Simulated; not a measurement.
# Cu5Gd, r2SCAN: a self-consistent calculation at fixed positions

Program: an electronic-structure code (development build), plane waves with its own PAW datasets. The cell matches entry 2311047 of the Crystallography Open Database, at 0.964 times its volume per atom.

## Input

Lengths are in Å, energies in eV and positions fractional. Keys for the starting density, mixing and convergence are left out.

```yaml
crystal:
  lattice:
    - [4.95657303, 0.0, 0.0]
    - [-2.47828652, 4.29252263, 0.0]
    - [0.0, 0.0, 4.06660247]
  atoms:
    - { symbol: Cu, position: [0.3333, 0.6667, 0.0] }
    - { symbol: Cu, position: [0.6666, 0.3333, 0.0] }
    - { symbol: Gd, position: [0.0, 0.0, 0.0] }
    - { symbol: Cu, position: [0.5, 0.0, 0.5] }
    - { symbol: Cu, position: [0.5, 0.5, 0.5] }
    - { symbol: Cu, position: [0.0, 0.5, 0.5] }
kpoints:
  mp_grid: { grid: [4, 4, 5], shift: [0.0, 0.0, 0.0] }
magnetization:
  spin_polarized: true
scf:
  occupations: { method: fermi_dirac }
hamiltonian:
  pseudopotentials: { kind: paw }
  xc: r2scan
basis:
  ecutwfc: 500
```

## Result

- Free energy: -42503.3889 eV per cell, -7083.8981 eV per atom (its zero depends on the PAW datasets)
- Energy extrapolated to zero smearing: -42503.3321 eV per cell
- Valence electrons: 113
- k-points at the start of the run: 21
- Spin: collinear
- Total spin moment of the cell: about 7.8 μB

Electrons near each atom are the smooth valence density's integral over a sphere (radii in Å: Cu 1.40, Gd 1.40). The spheres may overlap, only waves up to 11 Å⁻¹ are summed, and the values aren't ionic charges. The spin moments are the program's own, from other spheres that don't overlap.

| Atom | Electrons | Spin moment, μB |
|---|---|---|
| Cu 1 | 18.86 | 0.03 |
| Cu 2 | 18.86 | 0.03 |
| Gd 3 | 15.69 | 7.13 |
| Cu 4 | 18.96 | 0.06 |
| Cu 5 | 18.96 | 0.06 |
| Cu 6 | 18.96 | 0.06 |

Long-wave Fourier components of the smooth valence density, as its integral over the cell times exp(-iG·r), in electrons:

| h k l | d, Å | Re | Im |
|---|---|---|---|
| 0 1 0 | 4.293 | -19.8 | 0.00 |
| 1 0 0 | 4.293 | -19.9 | -0.01 |
| 1 -1 0 | 4.293 | -19.9 | -0.01 |
| 0 0 1 | 4.067 | -3.37 | 0.00 |
| 0 1 1 | 2.952 | 10.2 | 0.00 |
| 0 1 -1 | 2.952 | 10.2 | 0.00 |
| 1 -1 1 | 2.952 | 10.2 | 0.00 |
| 1 -1 -1 | 2.952 | 10.2 | 0.00 |
| 1 0 1 | 2.952 | 10.2 | 0.00 |
| 1 0 -1 | 2.952 | 10.2 | 0.00 |
| 1 -2 0 | 2.478 | 21.7 | 0.01 |
| 1 1 0 | 2.478 | 21.7 | 0.01 |
| 2 -1 0 | 2.478 | 21.7 | 0.02 |
| 0 2 0 | 2.146 | 31.1 | 0.00 |

This state isn't known to be the ground state.
